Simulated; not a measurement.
# Mg2Ge2O6, PBE: a self-consistent calculation at fixed positions

Program: an electronic-structure code (development build), plane waves with its own PAW datasets. The cell is strained, with displaced atoms. It was generated, and needn't be a real material.

## Input

Lengths are in Å, energies in eV and positions fractional. Keys for the starting density, mixing and convergence are left out.

```yaml
crystal:
  lattice:
    - [2.485237, 4.374121, -0.057628]
    - [-2.485621, 4.374342, -0.038054]
    - [-2.503654, 1.406931, 4.658476]
  atoms:
    - { symbol: Mg, position: [0.361479, 0.275997, 0.077418] }
    - { symbol: Mg, position: [0.644243, 0.720019, 0.922992] }
    - { symbol: Ge, position: [0.15644, 0.696607, 0.464842] }
    - { symbol: Ge, position: [0.836927, 0.315371, 0.533705] }
    - { symbol: O, position: [0.56099, 0.219902, 0.729588] }
    - { symbol: O, position: [0.213085, 0.831809, 0.735644] }
    - { symbol: O, position: [0.965171, 0.479783, 0.737411] }
    - { symbol: O, position: [0.435733, 0.775941, 0.268834] }
    - { symbol: O, position: [0.783371, 0.168879, 0.267225] }
    - { symbol: O, position: [0.052232, 0.510486, 0.266103] }
kpoints:
  mp_grid: { grid: [5, 5, 4], shift: [0.5, 0.5, 0.0] }
magnetization:
  spin_polarized: false
scf:
  occupations: { method: fermi_dirac, width: 0.0593 }
  lower_state_search: "off"
hamiltonian:
  pseudopotentials: { kind: paw }
  xc: pbe
basis:
  ecutwfc: 420
```

## Result

- Free energy: -15848.2650 eV per cell, -1584.8265 eV per atom (its zero depends on the PAW datasets)
- Energy extrapolated to zero smearing: -15848.2650 eV per cell
- Valence electrons: 84
- k-points at the start of the run: 51
- Spin: not polarised

Electrons near each atom are the smooth valence density's integral over a sphere (radii in Å: Mg 1.40, Ge 1.40, O 0.95). The spheres may overlap, only waves up to 11 Å⁻¹ are summed, and the values aren't ionic charges.

| Atom | Electrons |
|---|---|
| Mg 1 | 9.54 |
| Mg 2 | 9.48 |
| Ge 3 | 14.23 |
| Ge 4 | 14.14 |
| O 5 | 5.79 |
| O 6 | 5.78 |
| O 7 | 5.77 |
| O 8 | 5.79 |
| O 9 | 5.79 |
| O 10 | 5.76 |

Long-wave Fourier components of the smooth valence density, as the integral over the cell of the density times exp(-iG·r), in electrons:

| h k l | d, Å | Re | Im |
|---|---|---|---|
| 0 0 1 | 4.664 | -11.1 | -0.10 |
| 1 1 0 | 4.201 | 5.02 | 0.24 |
| 0 1 1 | 4.125 | 4.70 | -0.17 |
| 1 0 0 | 4.108 | 4.40 | -0.21 |
| 1 0 -1 | 3.706 | -13.4 | -0.31 |
| 0 1 0 | 3.683 | -13.6 | -0.05 |
| 1 1 1 | 3.672 | -15.5 | -0.30 |
| 1 1 -1 | 2.761 | -23.8 | 0.47 |
| 0 1 2 | 2.714 | -23.2 | 0.29 |
| 1 0 1 | 2.696 | -22.2 | 0.10 |
| 1 2 1 | 2.515 | 19.3 | -0.78 |
| 2 1 0 | 2.515 | 18.8 | 0.10 |
| 1 -1 -1 | 2.485 | 18.7 | 0.53 |
| 1 0 -2 | 2.368 | 4.26 | 0.21 |

This state isn't known to be the ground state.
